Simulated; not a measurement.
# Zn2SiCuS4, a composed functional: a self-consistent calculation at fixed positions

Program: an electronic-structure code (development build), plane waves with its own PAW datasets. The cell is a known structure type with other elements put in, at an estimated volume. It was generated, and needn't be a real material.

## Input

Lengths are in Å, energies in eV and positions fractional. Keys for the starting density, mixing and convergence are left out.

```yaml
crystal:
  lattice:
    - [0.0, 5.288111, 0.0]
    - [5.288111, 0.0, 0.0]
    - [2.644056, 2.644056, -5.220119]
  atoms:
    - { symbol: Zn, position: [0.75, 0.25, 0.5] }
    - { symbol: Zn, position: [0.25, 0.75, 0.5] }
    - { symbol: Si, position: [0.0, 0.0, 0.0] }
    - { symbol: Cu, position: [0.5, 0.5, 0.0] }
    - { symbol: S, position: [0.62745, 0.62745, 0.25288] }
    - { symbol: S, position: [0.37255, 0.88033, 0.74712] }
    - { symbol: S, position: [0.11967, 0.11967, 0.25288] }
    - { symbol: S, position: [0.88033, 0.37255, 0.74712] }
kpoints:
  mp_grid: { grid: [4, 4, 4], shift: [0.0, 0.0, 0.0] }
magnetization:
  spin_polarized: false
scf:
  occupations: { method: fermi_dirac, width: 0.0329 }
  lower_state_search: "off"
hamiltonian:
  pseudopotentials: { kind: paw }
  xc: { exchange: rpw86, correlation: lyp }
basis:
  ecutwfc: 420
```

## Result

- Free energy: -17672.8695 eV per cell, -2209.1087 eV per atom (its zero depends on the PAW datasets)
- Energy extrapolated to zero smearing: -17672.8569 eV per cell
- Valence electrons: 71
- k-points at the start of the run: 13
- Spin: not polarised

Electrons near each atom are the smooth valence density's integral over a sphere (radii in Å: Zn 1.40, Si 1.40, Cu 1.40, S 1.32). The spheres may overlap, only waves up to 11 Å⁻¹ are summed, and the values aren't ionic charges.

| Atom | Electrons |
|---|---|
| Zn 1 | 11.74 |
| Zn 2 | 11.74 |
| Si 3 | 3.66 |
| Cu 4 | 18.83 |
| S 5 | 5.57 |
| S 6 | 5.57 |
| S 7 | 5.57 |
| S 8 | 5.57 |

Long-wave Fourier components of the smooth valence density, as its integral over the cell times exp(-iG·r), in electrons:

| h k l | d, Å | Re | Im |
|---|---|---|---|
| 0 0 1 | 5.220 | -1.41 | 0.00 |
| 0 1 0 | 4.718 | -14.3 | 0.00 |
| 0 1 1 | 4.718 | -14.3 | 0.00 |
| 1 0 1 | 4.718 | -14.3 | 0.00 |
| 1 0 0 | 4.718 | -14.3 | 0.00 |
| 1 1 1 | 3.739 | -1.10 | 0.00 |
| 1 -1 0 | 3.739 | -1.10 | 0.00 |
| 1 1 0 | 3.040 | 32.7 | -11.0 |
| 1 -1 1 | 3.040 | 32.7 | -11.0 |
| 1 -1 -1 | 3.040 | 32.7 | 11.0 |
| 1 1 2 | 3.040 | 32.7 | 11.0 |
| 0 1 2 | 2.907 | -13.7 | 0.00 |
| 0 1 -1 | 2.907 | -13.7 | 0.00 |
| 1 0 2 | 2.907 | -13.7 | 0.00 |

This state isn't known to be the ground state.
